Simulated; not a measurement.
# PdO4In2, PBE: a self-consistent calculation at fixed positions

Program: an electronic-structure code (development build), plane waves with its own PAW datasets. The cell is a known structure type with other elements put in, at an estimated volume. It was generated, and needn't be a real material.

## Input

Lengths are in Å, energies in eV and positions fractional. Keys for the starting density, mixing and convergence are left out.

```yaml
crystal:
  lattice:
    - [0.0, 4.006683, 0.0]
    - [4.006683, 0.0, 0.0]
    - [2.003341, 2.003341, -6.115836]
  atoms:
    - { symbol: Pd, position: [0.0, 0.0, 0.0] }
    - { symbol: O, position: [0.5, 0.0, 0.0] }
    - { symbol: O, position: [0.0, 0.5, 0.0] }
    - { symbol: In, position: [0.3529, 0.3529, 0.2942] }
    - { symbol: In, position: [0.6471, 0.6471, 0.7058] }
    - { symbol: O, position: [0.75, 0.25, 0.5] }
    - { symbol: O, position: [0.25, 0.75, 0.5] }
kpoints:
  mp_grid: { grid: [5, 5, 3], shift: [0.0, 0.0, 0.0] }
magnetization:
  spin_polarized: false
scf:
  occupations: { method: fermi_dirac }
  lower_state_search: "off"
hamiltonian:
  pseudopotentials: { kind: paw }
  xc: pbe
basis:
  ecutwfc: 420
```

## Result

- Free energy: -20433.9375 eV per cell, -2919.1339 eV per atom (its zero depends on the PAW datasets)
- Energy extrapolated to zero smearing: -20433.8926 eV per cell
- Valence electrons: 68
- k-points at the start of the run: 24
- Spin: not polarised

Electrons near each atom are the smooth valence density's integral over a sphere (radii in Å: Pd 1.40, O 0.95, In 1.40). The spheres may overlap, only waves up to 11 Å⁻¹ are summed, and the values aren't ionic charges.

| Atom | Electrons |
|---|---|
| Pd 1 | 17.61 |
| O 2 | 5.60 |
| O 3 | 5.60 |
| In 4 | 11.12 |
| In 5 | 11.12 |
| O 6 | 5.52 |
| O 7 | 5.52 |

Long-wave Fourier components of the smooth valence density, as its integral over the cell times exp(-iG·r), in electrons:

| h k l | d, Å | Re | Im |
|---|---|---|---|
| 0 0 1 | 6.116 | 9.74 | 0.00 |
| 0 1 0 | 3.808 | 2.78 | 0.00 |
| 1 0 0 | 3.808 | 2.78 | 0.00 |
| 0 1 1 | 3.808 | 2.78 | 0.00 |
| 1 0 1 | 3.808 | 2.78 | 0.00 |
| 0 0 2 | 3.058 | 16.8 | 0.00 |
| 0 1 2 | 2.858 | 24.5 | 0.00 |
| 0 1 -1 | 2.858 | 24.5 | 0.00 |
| 1 0 2 | 2.858 | 24.5 | 0.00 |
| 1 0 -1 | 2.858 | 24.5 | 0.00 |
| 1 -1 0 | 2.833 | 8.14 | 0.00 |
| 1 1 1 | 2.833 | 8.14 | 0.00 |
| 1 1 2 | 2.571 | 6.63 | 0.00 |
| 1 1 0 | 2.571 | 6.63 | 0.00 |

This state isn't known to be the ground state.
